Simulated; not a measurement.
# S8Pd2As2Na2, a composed functional: a self-consistent calculation at fixed positions

Program: an electronic-structure code (development build), plane waves with its own PAW datasets. The cell is a known structure type with other elements put in, at an estimated volume. It was generated, and needn't be a real material.

## Input

Lengths are in Å, energies in eV and positions fractional. Keys for the starting density, mixing and convergence are left out.

```yaml
crystal:
  lattice:
    - [0.0, 7.426661, 0.0]
    - [7.426661, 0.0, 0.0]
    - [3.713331, 3.713331, -6.215207]
  atoms:
    - { symbol: S, position: [0.29176, 0.491, 0.71724] }
    - { symbol: S, position: [0.491, 0.991, 0.71724] }
    - { symbol: S, position: [0.991, 0.79176, 0.71724] }
    - { symbol: S, position: [0.79176, 0.29176, 0.71724] }
    - { symbol: S, position: [0.20824, 0.70824, 0.28276] }
    - { symbol: S, position: [0.009, 0.20824, 0.28276] }
    - { symbol: S, position: [0.509, 0.009, 0.28276] }
    - { symbol: S, position: [0.70824, 0.509, 0.28276] }
    - { symbol: Pd, position: [0.0, 0.5, 0.0] }
    - { symbol: Pd, position: [0.5, 0.0, 0.0] }
    - { symbol: As, position: [0.25, 0.75, 0.5] }
    - { symbol: As, position: [0.75, 0.25, 0.5] }
    - { symbol: Na, position: [0.25, 0.25, 0.5] }
    - { symbol: Na, position: [0.75, 0.75, 0.5] }
kpoints:
  mp_grid: { grid: [3, 3, 3], shift: [0.0, 0.0, 0.0] }
magnetization:
  spin_polarized: false
scf:
  occupations: { method: fermi_dirac }
  lower_state_search: "off"
hamiltonian:
  pseudopotentials: { kind: paw }
  xc: { exchange: { rpw86: 0.82, b88: 0.18 }, correlation: pbe }
basis:
  ecutwfc: 420
```

## Result

- Free energy: -34102.9273 eV per cell, -2435.9234 eV per atom (its zero depends on the PAW datasets)
- Energy extrapolated to zero smearing: -34102.9265 eV per cell
- Valence electrons: 132
- k-points at the start of the run: 6
- Spin: not polarised

Electrons near each atom are the smooth valence density's integral over a sphere (radii in Å: S 1.32, Pd 1.40, As 1.40, Na 1.40). The spheres may overlap, only waves up to 11 Å⁻¹ are summed, and the values aren't ionic charges.

| Atom | Electrons |
|---|---|
| S 1 | 5.52 |
| S 2 | 5.52 |
| S 3 | 5.52 |
| S 4 | 5.52 |
| S 5 | 5.52 |
| S 6 | 5.52 |
| S 7 | 5.52 |
| S 8 | 5.52 |
| Pd 9 | 17.43 |
| Pd 10 | 17.43 |
| As 11 | 15.15 |
| As 12 | 15.15 |
| Na 13 | 8.16 |
| Na 14 | 8.16 |

Long-wave Fourier components of the smooth valence density, as its integral over the cell times exp(-iG·r), in electrons:

| h k l | d, Å | Re | Im |
|---|---|---|---|
| 0 0 1 | 6.215 | -18.7 | 0.00 |
| 1 1 1 | 5.251 | -53.1 | 0.00 |
| 1 -1 0 | 5.251 | -53.1 | 0.00 |
| 1 1 0 | 4.011 | -17.2 | 0.00 |
| 1 1 2 | 4.011 | -17.2 | 0.00 |
| 1 -1 1 | 4.011 | -17.2 | 0.00 |
| 1 -1 -1 | 4.011 | -17.2 | 0.00 |
| 0 2 1 | 3.713 | 54.7 | 0.00 |
| 2 0 1 | 3.713 | 54.7 | 0.00 |
| 1 -2 0 | 3.209 | -11.2 | 0.00 |
| 2 -1 0 | 3.209 | 11.2 | 0.00 |
| 1 -2 -1 | 3.209 | -11.2 | 0.00 |
| 2 -1 1 | 3.209 | 11.2 | 0.00 |
| 1 2 1 | 3.209 | 11.2 | 0.00 |

This state isn't known to be the ground state.
